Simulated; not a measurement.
# La2Se4V2O2, a composed functional: a self-consistent calculation at fixed positions

Program: an electronic-structure code (development build), plane waves with its own PAW datasets. The cell is strained, with displaced atoms. It was generated, and needn't be a real material.

## Input

Lengths are in Å, energies in eV and positions fractional. Keys for the starting density, mixing and convergence are left out.

```yaml
crystal:
  lattice:
    - [-0.039592, 3.798991, -0.057039]
    - [5.726489, -1.959162, 0.016686]
    - [0.044558, 0.123549, -8.347476]
  atoms:
    - { symbol: La, position: [0.229203, 0.457763, 0.803915] }
    - { symbol: La, position: [0.775924, 0.54008, 0.198131] }
    - { symbol: Se, position: [0.955298, 0.910083, 0.795152] }
    - { symbol: Se, position: [0.046495, 0.094925, 0.196374] }
    - { symbol: Se, position: [0.641665, 0.276742, 0.538138] }
    - { symbol: Se, position: [0.364337, 0.72004, 0.46516] }
    - { symbol: V, position: [0.503874, 0.002032, 0.003817] }
    - { symbol: V, position: [0.00013, 0.997934, 0.499151] }
    - { symbol: O, position: [0.660599, 0.329539, 0.941753] }
    - { symbol: O, position: [0.337145, 0.67261, 0.055849] }
kpoints:
  mp_grid: { grid: [5, 3, 2], shift: [0.5, 0.5, 0.5] }
magnetization:
  spin_polarized: false
scf:
  occupations: { method: fermi_dirac }
  lower_state_search: "off"
hamiltonian:
  pseudopotentials: { kind: paw }
  xc: { exchange: { rpbe: 0.36, b88: 0.64 }, correlation: vwn5 }
basis:
  ecutwfc: 420
```

## Result

- Free energy: -41787.5637 eV per cell, -4178.7564 eV per atom (its zero depends on the PAW datasets)
- Energy extrapolated to zero smearing: -41787.3454 eV per cell
- Valence electrons: 124
- k-points at the start of the run: 15
- Spin: not polarised

Electrons near each atom are the smooth valence density's integral over a sphere (radii in Å: La 1.40, Se 1.40, V 1.40, O 0.95). The spheres may overlap, only waves up to 11 Å⁻¹ are summed, and the values aren't ionic charges.

| Atom | Electrons |
|---|---|
| La 1 | 8.34 |
| La 2 | 8.33 |
| Se 3 | 15.27 |
| Se 4 | 15.30 |
| Se 5 | 15.28 |
| Se 6 | 15.28 |
| V 7 | 12.58 |
| V 8 | 12.28 |
| O 9 | 5.80 |
| O 10 | 5.80 |

Long-wave Fourier components of the smooth valence density, as its integral over the cell times exp(-iG·r), in electrons:

| h k l | d, Å | Re | Im |
|---|---|---|---|
| 0 0 1 | 8.345 | -3.29 | 0.25 |
| 0 1 0 | 5.706 | 20.5 | -0.49 |
| 0 1 1 | 4.727 | 1.03 | -0.66 |
| 0 1 -1 | 4.693 | 3.74 | -0.87 |
| 0 0 2 | 4.172 | 20.4 | -1.72 |
| 1 -1 0 | 3.626 | 4.00 | 0.57 |
| 1 0 0 | 3.580 | 3.96 | 0.33 |
| 0 1 2 | 3.381 | -8.56 | -1.12 |
| 1 -1 1 | 3.358 | 3.78 | 0.38 |
| 0 1 -2 | 3.355 | 12.8 | 1.44 |
| 1 0 1 | 3.328 | -4.97 | -0.22 |
| 1 -1 -1 | 3.294 | -5.22 | -0.35 |
| 1 0 -1 | 3.254 | 3.79 | -0.45 |
| 0 2 0 | 2.853 | 6.31 | -0.52 |

This state isn't known to be the ground state.
